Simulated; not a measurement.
# Li2Co2Gd6, PBE: a self-consistent calculation at fixed positions

Program: an electronic-structure code (development build), plane waves with its own PAW datasets. The cell is a known structure type with other elements put in, at an estimated volume. It was generated, and needn't be a real material.

## Input

Lengths are in Å, energies in eV and positions fractional. Keys for the starting density, mixing and convergence are left out.

```yaml
crystal:
  lattice:
    - [3.72190255, 0.0, 0.0]
    - [1.86095128, -6.05464191, 0.0]
    - [0.0, 0.0, -8.84736781]
  atoms:
    - { symbol: Li, position: [0.7457, 0.5086, 0.75] }
    - { symbol: Li, position: [0.2543, 0.4914, 0.25] }
    - { symbol: Co, position: [0.0, 0.0, 0.0] }
    - { symbol: Co, position: [0.0, 0.0, 0.5] }
    - { symbol: Gd, position: [0.0842, 0.8316, 0.75] }
    - { symbol: Gd, position: [0.9158, 0.1684, 0.25] }
    - { symbol: Gd, position: [0.6278, 0.7444, 0.0563] }
    - { symbol: Gd, position: [0.3722, 0.2556, 0.5563] }
    - { symbol: Gd, position: [0.3722, 0.2556, 0.9437] }
    - { symbol: Gd, position: [0.6278, 0.7444, 0.4437] }
kpoints:
  mp_grid: { grid: [5, 3, 2], shift: [0.0, 0.5, 0.0] }
magnetization:
  spin_polarized: true
scf:
  occupations: { method: fermi_dirac, width: 0.0316 }
hamiltonian:
  pseudopotentials: { kind: paw }
  xc: pbe
basis:
  ecutwfc: 420
```

## Result

- Free energy: -66650.7886 eV per cell, -6665.0789 eV per atom (its zero depends on the PAW datasets)
- Energy extrapolated to zero smearing: -66650.7695 eV per cell
- Valence electrons: 148
- k-points at the start of the run: 16 (the crystal's symmetry wasn't imposed)
- Spin: collinear
- Total spin moment of the cell: about 0.0 μB

Electrons near each atom are the smooth valence density's integral over a sphere (radii in Å: Li 1.40, Co 1.39, Gd 1.40). The spheres may overlap, only waves up to 11 Å⁻¹ are summed, and the values aren't ionic charges. The spin moments are the program's own, from other spheres that don't overlap.

| Atom | Electrons | Spin moment, μB |
|---|---|---|
| Li 1 | 3.05 | -0.04 |
| Li 2 | 3.05 | 0.04 |
| Co 3 | 17.49 | 0.00 |
| Co 4 | 17.49 | 0.00 |
| Gd 5 | 16.13 | -6.88 |
| Gd 6 | 16.13 | 6.88 |
| Gd 7 | 16.06 | -6.88 |
| Gd 8 | 16.06 | -6.89 |
| Gd 9 | 16.06 | 6.87 |
| Gd 10 | 16.06 | 6.89 |

Long-wave Fourier components of the smooth valence density, as its integral over the cell times exp(-iG·r), in electrons:

| h k l | d, Å | Re | Im |
|---|---|---|---|
| 0 1 0 | 6.055 | 39.3 | 0.00 |
| 0 1 1 | 4.997 | -5.48 | 0.00 |
| 0 1 -1 | 4.997 | 5.48 | 0.00 |
| 0 0 2 | 4.424 | 39.0 | 0.00 |
| 0 1 2 | 3.572 | 18.8 | 0.00 |
| 0 1 -2 | 3.572 | 18.7 | 0.00 |
| 1 1 0 | 3.558 | 14.9 | 0.00 |
| 1 0 0 | 3.558 | 14.9 | 0.00 |
| 1 1 1 | 3.301 | -18.6 | 0.00 |
| 1 1 -1 | 3.301 | 18.6 | 0.00 |
| 1 0 1 | 3.301 | 18.6 | 0.00 |
| 1 0 -1 | 3.301 | -18.6 | 0.00 |
| 0 2 0 | 3.027 | -23.6 | 0.00 |
| 0 0 3 | 2.949 | 0.03 | 0.00 |

A later search on this cell and these settings reached a state 9.7 meV per atom lower, so the state above isn't the ground state.
